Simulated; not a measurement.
# Na6Bi2, r2SCAN: a self-consistent calculation at fixed positions

Program: an electronic-structure code (development build), plane waves with its own PAW datasets. The cell is a crystal's, with a point defect. It was generated, and needn't be a real material.

## Input

Lengths are in Å, energies in eV and positions fractional. Keys for the starting density, mixing and convergence are left out.

```yaml
crystal:
  lattice:
    - [5.509646, -0.003867, 0.001091]
    - [-2.758172, 4.778207, -0.000243]
    - [0.001933, 0.00062, 9.775081]
  atoms:
    - { symbol: Na, position: [0.337463, 0.670442, 0.239363] }
    - { symbol: Bi, position: [0.674228, 0.332098, 0.744462] }
    - { symbol: Na, position: [0.992947, 0.006283, 0.262661] }
    - { symbol: Bi, position: [0.989254, 0.006509, 0.746305] }
    - { symbol: Na, position: [0.326131, 0.673693, 0.575131] }
    - { symbol: Na, position: [0.685732, 0.356692, 0.092275] }
    - { symbol: Na, position: [0.347272, 0.67443, 0.933976] }
    - { symbol: Na, position: [0.67665, 0.32533, 0.415133] }
kpoints:
  mp_grid: { grid: [4, 4, 2], shift: [0.5, 0.0, 0.5] }
magnetization:
  spin_polarized: false
scf:
  occupations: { method: fermi_dirac }
  lower_state_search: "off"
hamiltonian:
  pseudopotentials: { kind: paw }
  xc: r2scan
basis:
  ecutwfc: 500
```

## Result

- Free energy: -33753.8416 eV per cell, -4219.2302 eV per atom (its zero depends on the PAW datasets)
- Energy extrapolated to zero smearing: -33753.7797 eV per cell
- Valence electrons: 84
- k-points at the start of the run: 16
- Spin: not polarised

Electrons near each atom are the smooth valence density's integral over a sphere (radii in Å: Na 1.40, Bi 1.40). The spheres may overlap, only waves up to 11 Å⁻¹ are summed, and the values aren't ionic charges.

| Atom | Electrons |
|---|---|
| Na 1 | 8.32 |
| Bi 2 | 12.86 |
| Na 3 | 8.26 |
| Bi 4 | 12.80 |
| Na 5 | 8.21 |
| Na 6 | 8.25 |
| Na 7 | 8.20 |
| Na 8 | 8.26 |

Long-wave Fourier components of the smooth valence density, as the integral over the cell of the density times exp(-iG·r), in electrons:

| h k l | d, Å | Re | Im |
|---|---|---|---|
| 0 0 1 | 9.775 | -0.92 | 9.11 |
| 0 0 2 | 4.888 | -21.7 | -2.03 |
| 0 1 0 | 4.776 | -5.52 | -3.24 |
| 1 -1 0 | 4.776 | -7.26 | -0.93 |
| 1 0 0 | 4.770 | -4.52 | 5.61 |
| 0 1 1 | 4.292 | 1.84 | 4.69 |
| 1 -1 1 | 4.291 | 3.42 | 2.90 |
| 0 1 -1 | 4.291 | -5.62 | -1.10 |
| 1 -1 -1 | 4.290 | -2.18 | -0.99 |
| 1 0 1 | 4.287 | -5.02 | 1.75 |
| 1 0 -1 | 4.286 | 2.27 | -2.76 |
| 1 -1 2 | 3.416 | -15.6 | 4.04 |
| 0 1 2 | 3.416 | -14.1 | 7.83 |
| 0 1 -2 | 3.416 | -16.4 | 2.10 |

This state isn't known to be the ground state.
